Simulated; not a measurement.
# Al2H2Sr, r2SCAN: a self-consistent calculation at fixed positions

Program: an electronic-structure code (development build), plane waves with its own PAW datasets. The cell is a known structure type with other elements put in, then strained and with its atoms displaced. It was generated, and needn't be a real material.

## Input

Lengths are in Å, energies in eV and positions fractional. Keys for the starting density, mixing and convergence are left out.

```yaml
crystal:
  lattice:
    - [2.10618, 3.653426, -0.000637]
    - [-2.108915, 3.655006, 0.00638]
    - [-0.007506, 0.003547, 4.501372]
  atoms:
    - { symbol: Al, position: [0.34467, 0.328975, 0.459986] }
    - { symbol: Al, position: [0.659649, 0.66433, 0.539734] }
    - { symbol: H, position: [0.342635, 0.331741, 0.106655] }
    - { symbol: H, position: [0.673738, 0.6725, 0.896799] }
    - { symbol: Sr, position: [0.992212, 0.999927, 0.994691] }
kpoints:
  mp_grid: { grid: [5, 5, 4], shift: [0.0, 0.5, 0.5] }
magnetization:
  spin_polarized: false
scf:
  occupations: { method: fermi_dirac }
  lower_state_search: "off"
hamiltonian:
  pseudopotentials: { kind: paw }
  xc: r2scan
basis:
  ecutwfc: 500
```

## Result

- Free energy: -4669.0227 eV per cell, -933.8045 eV per atom (its zero depends on the PAW datasets)
- Energy extrapolated to zero smearing: -4669.0171 eV per cell
- Valence electrons: 18
- k-points at the start of the run: 50
- Spin: not polarised

Electrons near each atom are the smooth valence density's integral over a sphere (radii in Å: Al 1.40, H 0.66, Sr 1.40). The spheres may overlap, only waves up to 11 Å⁻¹ are summed, and the values aren't ionic charges.

| Atom | Electrons |
|---|---|
| Al 1 | 2.57 |
| Al 2 | 2.55 |
| H 3 | 0.73 |
| H 4 | 0.73 |
| Sr 5 | 8.13 |

Long-wave Fourier components of the smooth valence density, as its integral over the cell times exp(-iG·r), in electrons:

| h k l | d, Å | Re | Im |
|---|---|---|---|
| 0 0 1 | 4.501 | 5.06 | 0.21 |
| 1 1 0 | 3.654 | 3.92 | 0.34 |
| 0 1 0 | 3.652 | 3.91 | -0.01 |
| 1 0 0 | 3.650 | 3.74 | 0.34 |
| 0 1 1 | 2.841 | 3.19 | 0.18 |
| 1 1 1 | 2.839 | 5.05 | 0.35 |
| 1 0 -1 | 2.838 | 5.15 | 0.05 |
| 1 1 -1 | 2.835 | 3.11 | 0.14 |
| 1 0 1 | 2.832 | 3.20 | 0.43 |
| 0 1 -1 | 2.831 | 5.13 | -0.12 |
| 0 0 2 | 2.251 | 3.44 | 0.19 |
| 1 2 0 | 2.110 | 3.40 | 0.03 |
| 2 1 0 | 2.108 | 3.39 | 0.12 |
| 1 -1 0 | 2.107 | 3.43 | 0.09 |

This state isn't known to be the ground state.
